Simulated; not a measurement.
# I2Ba2H2, PBE: a self-consistent calculation at fixed positions

Program: an electronic-structure code (development build), plane waves with its own PAW datasets. The cell matches entry 1534963 of the Crystallography Open Database, at 1.005 times its volume per atom.

## Input

Lengths are in Å, energies in eV and positions fractional. Keys for the starting density, mixing and convergence are left out.

```yaml
crystal:
  lattice:
    - [4.723253, 0.0, 0.0]
    - [0.0, 4.723253, 0.0]
    - [0.0, 0.0, 7.763923]
  atoms:
    - { symbol: I, position: [0.25, 0.25, 0.6578] }
    - { symbol: I, position: [0.75, 0.75, 0.3422] }
    - { symbol: Ba, position: [0.25, 0.25, 0.1767] }
    - { symbol: Ba, position: [0.75, 0.75, 0.8233] }
    - { symbol: H, position: [0.75, 0.25, 0.0] }
    - { symbol: H, position: [0.25, 0.75, 0.0] }
kpoints:
  mp_grid: { grid: [4, 4, 3], shift: [0.0, 0.0, 0.5] }
magnetization:
  spin_polarized: false
scf:
  occupations: { method: fermi_dirac }
  lower_state_search: "off"
hamiltonian:
  pseudopotentials: { kind: paw }
  xc: pbe
basis:
  ecutwfc: 420
```

## Result

- Free energy: -26964.0578 eV per cell, -4494.0096 eV per atom (its zero depends on the PAW datasets)
- Energy extrapolated to zero smearing: -26964.0578 eV per cell
- Valence electrons: 56
- k-points at the start of the run: 12
- Spin: not polarised

Electrons near each atom are the smooth valence density's integral over a sphere (radii in Å: I 1.40, Ba 1.40, H 0.66). The spheres may overlap, only waves up to 11 Å⁻¹ are summed, and the values aren't ionic charges.

| Atom | Electrons |
|---|---|
| I 1 | 15.15 |
| I 2 | 15.15 |
| Ba 3 | 7.33 |
| Ba 4 | 7.33 |
| H 5 | 0.63 |
| H 6 | 0.63 |

Long-wave Fourier components of the smooth valence density, as its integral over the cell times exp(-iG·r), in electrons:

| h k l | d, Å | Re | Im |
|---|---|---|---|
| 0 0 1 | 7.764 | -7.73 | 0.00 |
| 0 1 1 | 4.035 | 11.6 | 0.00 |
| 0 1 -1 | 4.035 | -11.6 | 0.00 |
| 1 0 1 | 4.035 | 11.6 | 0.00 |
| 1 0 -1 | 4.035 | -11.6 | 0.00 |
| 0 0 2 | 3.882 | -14.0 | 0.00 |
| 1 1 0 | 3.340 | -28.5 | 0.00 |
| 1 -1 0 | 3.340 | 28.5 | 0.00 |
| 1 1 1 | 3.068 | 9.81 | 0.00 |
| 1 1 -1 | 3.068 | 9.81 | 0.00 |
| 1 -1 1 | 3.068 | -9.81 | 0.00 |
| 1 -1 -1 | 3.068 | -9.81 | 0.00 |
| 0 1 2 | 2.999 | -24.0 | 0.00 |
| 0 1 -2 | 2.999 | 24.0 | 0.00 |

This state isn't known to be the ground state.
